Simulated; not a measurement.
# Zr4C2S2, PBE: a self-consistent calculation at fixed positions

Program: an electronic-structure code (development build), plane waves with its own PAW datasets. The cell is disordered. It was generated, and needn't be a real material.

## Input

Lengths are in Å, energies in eV and positions fractional. Keys for the starting density, mixing and convergence are left out.

```yaml
crystal:
  lattice:
    - [5.722288, 1.10079, 0.132622]
    - [-0.301482, 5.814057, -0.474254]
    - [0.878304, 0.947324, 3.934489]
  atoms:
    - { symbol: Zr, position: [0.320516, 0.729174, 0.601693] }
    - { symbol: Zr, position: [0.668586, 0.864011, 0.941525] }
    - { symbol: Zr, position: [0.335829, 0.264479, 0.237793] }
    - { symbol: Zr, position: [0.949887, 0.368571, 0.870021] }
    - { symbol: C, position: [0.94984, 0.705767, 0.463601] }
    - { symbol: C, position: [0.039645, 0.89351, 0.074672] }
    - { symbol: S, position: [0.921836, 0.106247, 0.432382] }
    - { symbol: S, position: [0.606386, 0.350716, 0.595852] }
kpoints:
  mp_grid: { grid: [3, 3, 5], shift: [0.0, 0.5, 0.5] }
magnetization:
  spin_polarized: false
scf:
  occupations: { method: fermi_dirac }
  lower_state_search: "off"
hamiltonian:
  pseudopotentials: { kind: paw }
  xc: pbe
basis:
  ecutwfc: 420
```

## Result

- Free energy: -19037.9204 eV per cell, -2379.7401 eV per atom (its zero depends on the PAW datasets)
- Energy extrapolated to zero smearing: -19037.8188 eV per cell
- Valence electrons: 68
- k-points at the start of the run: 23
- Spin: not polarised

Electrons near each atom are the smooth valence density's integral over a sphere (radii in Å: Zr 1.40, C 1.06, S 1.32). The spheres may overlap, only waves up to 11 Å⁻¹ are summed, and the values aren't ionic charges.

| Atom | Electrons |
|---|---|
| Zr 1 | 10.14 |
| Zr 2 | 10.13 |
| Zr 3 | 10.16 |
| Zr 4 | 10.22 |
| C 5 | 3.57 |
| C 6 | 3.61 |
| S 7 | 5.87 |
| S 8 | 5.65 |

Long-wave Fourier components of the smooth valence density, as the integral over the cell of the density times exp(-iG·r), in electrons:

| h k l | d, Å | Re | Im |
|---|---|---|---|
| 0 1 0 | 5.754 | 0.29 | -1.18 |
| 1 0 0 | 5.578 | 2.43 | -0.25 |
| 1 1 0 | 4.226 | -1.54 | 0.74 |
| 0 0 1 | 3.961 | 0.18 | 4.02 |
| 1 -1 0 | 3.815 | -0.52 | 6.16 |
| 1 0 1 | 3.716 | -4.01 | 8.78 |
| 0 1 1 | 3.440 | -3.52 | -6.26 |
| 1 1 1 | 3.394 | -5.83 | 2.37 |
| 0 1 -1 | 3.110 | 9.79 | 2.40 |
| 1 -1 1 | 2.905 | -4.21 | -7.03 |
| 1 0 -1 | 2.895 | 7.71 | 4.89 |
| 0 2 0 | 2.877 | -13.7 | 11.7 |
| 2 0 0 | 2.789 | 0.86 | 7.42 |
| 1 2 0 | 2.670 | -1.56 | 7.20 |

This state isn't known to be the ground state.
